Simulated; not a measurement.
# KLaO2, r2SCAN with spin-orbit coupling: a self-consistent calculation at fixed positions

Program: an electronic-structure code (development build), plane waves with its own PAW datasets. The cell is strained, with displaced atoms. It was generated, and needn't be a real material.

## Input

Lengths are in Å, energies in eV and positions fractional. Keys for the starting density, mixing and convergence are left out.

```yaml
crystal:
  lattice:
    - [3.611278, -0.013785, -0.01102]
    - [-1.817577, 3.131385, 0.007056]
    - [-1.828193, 1.051399, 6.083864]
  atoms:
    - { symbol: K, position: [0.026198, 0.088895, 0.026316] }
    - { symbol: La, position: [0.537288, 0.519639, 0.52226] }
    - { symbol: O, position: [0.360983, 0.822298, 0.7459] }
    - { symbol: O, position: [0.713864, 0.227328, 0.26229] }
kpoints:
  mp_grid: { grid: [6, 6, 3], shift: [0.0, 0.5, 0.5] }
magnetization:
  noncollinear: true
  spin_orbit: true
scf:
  occupations: { method: fermi_dirac }
hamiltonian:
  pseudopotentials: { kind: paw_fr }
  xc: r2scan
basis:
  ecutwfc: 500
```

## Result

- Free energy: -8934.8399 eV per cell, -2233.7100 eV per atom (its zero depends on the PAW datasets)
- Energy extrapolated to zero smearing: -8934.8399 eV per cell
- Valence electrons: 32
- k-points at the start of the run: 54
- Spin: spinor wavefunctions, with every site's spin moment under 0.01 μB

Electrons near each atom are the smooth valence density's integral over a sphere (radii in Å: K 1.40, La 1.40, O 0.95). The spheres may overlap, only waves up to 11 Å⁻¹ are summed, and the values aren't ionic charges.

| Atom | Electrons |
|---|---|
| K 1 | 8.03 |
| La 2 | 8.24 |
| O 3 | 5.67 |
| O 4 | 5.64 |

Long-wave Fourier components of the smooth valence density, as the integral over the cell of the density times exp(-iG·r), in electrons:

| h k l | d, Å | Re | Im |
|---|---|---|---|
| 0 0 1 | 6.078 | -1.21 | -0.13 |
| 1 -1 -1 | 3.095 | 2.24 | 2.53 |
| 0 1 0 | 3.079 | 3.01 | -2.68 |
| 1 0 0 | 3.069 | -3.05 | 1.11 |
| 0 0 2 | 3.039 | -0.37 | -2.33 |
| 1 -1 0 | 2.961 | -0.43 | 2.21 |
| 0 1 1 | 2.957 | -1.15 | -2.75 |
| 1 0 -1 | 2.953 | 1.17 | 1.28 |
| 1 -1 -2 | 2.591 | 14.3 | 3.19 |
| 0 1 -1 | 2.576 | 14.7 | -2.61 |
| 1 0 1 | 2.567 | 14.2 | -4.47 |
| 1 0 -2 | 2.375 | 5.33 | -0.22 |
| 0 1 2 | 2.374 | -1.18 | -1.76 |
| 1 -1 1 | 2.371 | 0.62 | 1.59 |

This state isn't known to be the ground state.
